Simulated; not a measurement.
# Tb2O4, r2SCAN: a self-consistent calculation at fixed positions

Program: an electronic-structure code (development build), plane waves with its own PAW datasets. The cell is a slab in vacuum. It was generated, and needn't be a real material.

## Input

Lengths are in Å, energies in eV and positions fractional. Keys for the starting density, mixing and convergence are left out.

```yaml
crystal:
  lattice:
    - [5.413693, 0.0, 0.0]
    - [0.000596, -3.777513, 0.0]
    - [0.0, 0.0, 18.89546298]
  atoms:
    - { symbol: Tb, position: [0.241184, 0.73615, 0.45003039], spin: 6.0 }
    - { symbol: Tb, position: [0.734018, 0.245843, 0.54990857], spin: 6.0 }
    - { symbol: O, position: [0.491572, 0.246316, 0.44984344] }
    - { symbol: O, position: [0.003489, 0.748474, 0.54674106] }
    - { symbol: O, position: [0.993872, 0.255366, 0.45227381] }
    - { symbol: O, position: [0.494186, 0.719512, 0.55015656] }
kpoints:
  mp_grid: { grid: [4, 5, 1], shift: [0.5, 0.0, 0.0] }
magnetization:
  spin_polarized: true
scf:
  occupations: { method: gaussian, width: 0.0307 }
hamiltonian:
  pseudopotentials: { kind: paw }
  xc: r2scan
efield:
  axis: 3
  dipole_correction: true
basis:
  ecutwfc: 500
```

## Result

- Free energy: -22193.3749 eV per cell, -3698.8958 eV per atom (its zero depends on the PAW datasets)
- Energy extrapolated to zero smearing: -22193.3749 eV per cell
- Valence electrons: 62
- k-points at the start of the run: 10
- Spin: collinear
- Total spin moment of the cell: about 14.0 μB

Electrons near each atom are the smooth valence density's integral over a sphere (radii in Å: Tb 1.40, O 0.95). The spheres may overlap, only waves up to 11 Å⁻¹ are summed, and the values aren't ionic charges. The spin moments are the program's own, from other spheres that don't overlap.

| Atom | Electrons | Spin moment, μB |
|---|---|---|
| Tb 1 | 16.66 | 6.22 |
| Tb 2 | 16.63 | 6.20 |
| O 3 | 5.61 | 0.33 |
| O 4 | 5.59 | 0.38 |
| O 5 | 5.60 | 0.37 |
| O 6 | 5.62 | 0.31 |

Long-wave Fourier components of the smooth valence density, as its integral over the cell times exp(-iG·r), in electrons:

| h k l | d, Å | Re | Im |
|---|---|---|---|
| 0 0 1 | 18.895 | -58.4 | -0.05 |
| 0 0 2 | 9.448 | 48.2 | 0.08 |
| 0 0 3 | 6.298 | -33.4 | -0.08 |
| 1 0 0 | 5.414 | -0.70 | -0.47 |
| 1 0 1 | 5.204 | -8.51 | -0.31 |
| 1 0 -1 | 5.204 | 9.70 | 1.19 |
| 0 0 4 | 4.724 | 16.7 | 0.06 |
| 1 0 2 | 4.697 | 16.5 | 1.02 |
| 1 0 -2 | 4.697 | -17.1 | -1.74 |
| 1 0 3 | 4.106 | -22.1 | -1.56 |
| 1 0 -3 | 4.106 | 21.9 | 2.03 |
| 0 0 5 | 3.779 | -0.79 | -0.01 |
| 0 1 0 | 3.777 | -1.90 | -0.14 |
| 0 1 1 | 3.704 | 3.48 | 0.27 |

This state isn't known to be the ground state. An open f shell has many self-consistent states, and a run often ends in a higher one.
